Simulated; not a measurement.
# Ni3Sn3Gd3, PBE: a self-consistent calculation at fixed positions

Program: an electronic-structure code (development build), plane waves with its own PAW datasets. The cell is a known structure type with other elements put in, then strained and with its atoms displaced. It was generated, and needn't be a real material.

## Input

Lengths are in Å, energies in eV and positions fractional. Keys for the starting density, mixing and convergence are left out.

```yaml
crystal:
  lattice:
    - [7.445669, -0.101788, -0.039509]
    - [-3.810986, 6.491398, -0.059997]
    - [-0.020284, -0.047278, 3.760537]
  atoms:
    - { symbol: Ni, position: [0.660443, 0.316021, 0.506314] }
    - { symbol: Ni, position: [0.320572, 0.658881, 0.494983] }
    - { symbol: Sn, position: [0.262153, 0.01124, 0.488591] }
    - { symbol: Sn, position: [0.754196, 0.749659, 0.518414] }
    - { symbol: Sn, position: [0.007192, 0.274079, 0.502409] }
    - { symbol: Ni, position: [0.985623, 0.982247, 0.014585] }
    - { symbol: Gd, position: [0.604221, 0.025618, 0.00131] }
    - { symbol: Gd, position: [0.405315, 0.404354, 0.981741] }
    - { symbol: Gd, position: [0.011236, 0.614016, 0.009109] }
kpoints:
  mp_grid: { grid: [3, 3, 5], shift: [0.0, 0.5, 0.5] }
magnetization:
  spin_polarized: false
scf:
  occupations: { method: fermi_dirac }
  lower_state_search: "off"
hamiltonian:
  pseudopotentials: { kind: paw }
  xc: pbe
basis:
  ecutwfc: 420
```

## Result

- Free energy: -63572.4875 eV per cell, -7063.6097 eV per atom (its zero depends on the PAW datasets)
- Energy extrapolated to zero smearing: -63571.2250 eV per cell
- Valence electrons: 150
- k-points at the start of the run: 23
- Spin: not polarised

Electrons near each atom are the smooth valence density's integral over a sphere (radii in Å: Ni 1.38, Sn 1.40, Gd 1.40). The spheres may overlap, only waves up to 11 Å⁻¹ are summed, and the values aren't ionic charges.

| Atom | Electrons |
|---|---|
| Ni 1 | 17.64 |
| Ni 2 | 17.56 |
| Sn 3 | 12.44 |
| Sn 4 | 12.42 |
| Sn 5 | 12.39 |
| Ni 6 | 17.78 |
| Gd 7 | 15.97 |
| Gd 8 | 15.93 |
| Gd 9 | 15.95 |

Long-wave Fourier components of the smooth valence density, as its integral over the cell times exp(-iG·r), in electrons:

| h k l | d, Å | Re | Im |
|---|---|---|---|
| 1 -1 0 | 6.522 | -1.27 | -2.53 |
| 0 1 0 | 6.437 | 1.86 | -1.18 |
| 1 0 0 | 6.368 | 2.37 | -0.31 |
| 1 -2 0 | 3.763 | 16.1 | -3.40 |
| 0 0 1 | 3.760 | -6.76 | -0.06 |
| 2 -1 0 | 3.722 | 19.4 | -2.65 |
| 1 1 0 | 3.674 | 18.6 | 17.6 |
| 0 1 -1 | 3.283 | 12.2 | 5.08 |
| 1 0 -1 | 3.269 | 14.1 | 5.16 |
| 1 -1 1 | 3.261 | 13.9 | -0.31 |
| 2 -2 0 | 3.261 | 14.5 | -1.11 |
| 1 -1 -1 | 3.253 | 14.4 | -3.34 |
| 0 2 0 | 3.219 | 6.12 | -2.18 |
| 0 1 1 | 3.211 | 14.8 | -0.13 |

This state isn't known to be the ground state.
